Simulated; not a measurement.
# Co3TmB2, PBE: a self-consistent calculation at fixed positions

Program: an electronic-structure code (development build), plane waves with its own PAW datasets. The cell is a known structure type with other elements put in, at an estimated volume. It was generated, and needn't be a real material.

## Input

Lengths are in Å, energies in eV and positions fractional. Keys for the starting density, mixing and convergence are left out.

```yaml
crystal:
  lattice:
    - [2.6713478, 4.62690519, 0.0]
    - [-2.6713478, 4.62690519, 0.0]
    - [0.0, 0.0, 2.94674961]
  atoms:
    - { symbol: Co, position: [0.5, 0.5, 0.5], spin: 3.0 }
    - { symbol: Co, position: [0.5, 0.0, 0.5], spin: -3.0 }
    - { symbol: Co, position: [0.0, 0.5, 0.5], spin: 3.0 }
    - { symbol: Tm, position: [0.0, 0.0, 0.0], spin: -2.0 }
    - { symbol: B, position: [0.3333, 0.3334, 0.0] }
    - { symbol: B, position: [0.6666, 0.6667, 0.0] }
kpoints:
  mp_grid: { grid: [4, 4, 6], shift: [0.0, 0.0, 0.0] }
magnetization:
  spin_polarized: true
scf:
  occupations: { method: cold, width: 0.0252 }
hamiltonian:
  pseudopotentials: { kind: paw }
  xc: pbe
basis:
  ecutwfc: 420
```

## Result

- Free energy: -28603.7948 eV per cell, -4767.2991 eV per atom (its zero depends on the PAW datasets)
- Energy extrapolated to zero smearing: -28603.7945 eV per cell
- Valence electrons: 80
- k-points at the start of the run: 52 (the crystal's symmetry wasn't imposed)
- Spin: collinear
- Total spin moment of the cell: about -1.3 μB

Electrons near each atom are the smooth valence density's integral over a sphere (radii in Å: Co 1.39, Tm 1.40, B 1.15). The spheres may overlap, only waves up to 11 Å⁻¹ are summed, and the values aren't ionic charges. The spin moments are the program's own, from other spheres that don't overlap.

| Atom | Electrons | Spin moment, μB |
|---|---|---|
| Co 1 | 17.02 | 0.29 |
| Co 2 | 17.01 | -0.42 |
| Co 3 | 17.01 | 0.30 |
| Tm 4 | 21.00 | -1.48 |
| B 5 | 2.82 | 0.00 |
| B 6 | 2.82 | 0.00 |

Long-wave Fourier components of the smooth valence density, as its integral over the cell times exp(-iG·r), in electrons:

| h k l | d, Å | Re | Im |
|---|---|---|---|
| 0 1 0 | 4.627 | 2.09 | 0.00 |
| 1 0 0 | 4.627 | 2.10 | 0.00 |
| 1 1 0 | 4.627 | 2.10 | 0.00 |
| 0 0 1 | 2.947 | -19.2 | 0.00 |
| 1 -1 0 | 2.671 | 4.89 | 0.00 |
| 1 2 0 | 2.671 | 4.89 | 0.00 |
| 2 1 0 | 2.671 | 4.89 | 0.00 |
| 0 1 1 | 2.486 | 24.3 | 0.00 |
| 0 1 -1 | 2.486 | 24.2 | 0.00 |
| 1 0 1 | 2.486 | 24.2 | 0.00 |
| 1 0 -1 | 2.486 | 24.2 | 0.00 |
| 1 1 1 | 2.486 | 24.2 | 0.00 |
| 1 1 -1 | 2.486 | 24.2 | 0.00 |
| 0 2 0 | 2.313 | 44.4 | 0.00 |

This state isn't known to be the ground state. An open f shell has many self-consistent states, and a run often ends in a higher one.
